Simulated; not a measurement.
# F2Y2S2, r2SCAN: a self-consistent calculation at fixed positions

Program: an electronic-structure code (development build), plane waves with its own PAW datasets. The cell is a known structure type with other elements put in, at an estimated volume. It was generated, and needn't be a real material.

## Input

Lengths are in Å, energies in eV and positions fractional. Keys for the starting density, mixing and convergence are left out.

```yaml
crystal:
  lattice:
    - [3.980279, 0.0, 0.0]
    - [0.0, 3.980279, 0.0]
    - [0.0, 0.0, 6.86701]
  atoms:
    - { symbol: F, position: [0.75, 0.25, 0.0] }
    - { symbol: F, position: [0.25, 0.75, 0.0] }
    - { symbol: "Y", position: [0.25, 0.25, 0.2305] }
    - { symbol: "Y", position: [0.75, 0.75, 0.7695] }
    - { symbol: S, position: [0.25, 0.25, 0.648] }
    - { symbol: S, position: [0.75, 0.75, 0.352] }
kpoints:
  mp_grid: { grid: [5, 5, 3], shift: [0.5, 0.5, 0.5] }
magnetization:
  spin_polarized: false
scf:
  occupations: { method: fermi_dirac, width: 0.1183 }
  lower_state_search: "off"
hamiltonian:
  pseudopotentials: { kind: paw }
  xc: r2scan
basis:
  ecutwfc: 500
```

## Result

- Free energy: -11164.4860 eV per cell, -1860.7477 eV per atom (its zero depends on the PAW datasets)
- Energy extrapolated to zero smearing: -11164.4860 eV per cell
- Valence electrons: 48
- k-points at the start of the run: 12
- Spin: not polarised

Electrons near each atom are the smooth valence density's integral over a sphere (radii in Å: F 0.96, Y 1.40, S 1.32). The spheres may overlap, only waves up to 11 Å⁻¹ are summed, and the values aren't ionic charges.

| Atom | Electrons |
|---|---|
| F 1 | 6.73 |
| F 2 | 6.73 |
| Y 3 | 8.60 |
| Y 4 | 8.60 |
| S 5 | 5.40 |
| S 6 | 5.40 |

Long-wave Fourier components of the smooth valence density, as its integral over the cell times exp(-iG·r), in electrons:

| h k l | d, Å | Re | Im |
|---|---|---|---|
| 0 0 1 | 6.867 | 9.32 | 0.00 |
| 0 1 1 | 3.444 | -6.43 | 0.00 |
| 0 1 -1 | 3.444 | 6.43 | 0.00 |
| 1 0 1 | 3.444 | -6.43 | 0.00 |
| 1 0 -1 | 3.444 | 6.43 | 0.00 |
| 0 0 2 | 3.433 | -1.74 | 0.00 |
| 1 1 0 | 2.814 | -3.75 | 0.00 |
| 1 -1 0 | 2.814 | 3.75 | 0.00 |
| 1 1 1 | 2.604 | 11.5 | 0.00 |
| 1 1 -1 | 2.604 | 11.5 | 0.00 |
| 1 -1 1 | 2.604 | -11.5 | 0.00 |
| 1 -1 -1 | 2.604 | -11.5 | 0.00 |
| 0 1 2 | 2.600 | -5.89 | 0.00 |
| 0 1 -2 | 2.600 | 5.89 | 0.00 |

This state isn't known to be the ground state.
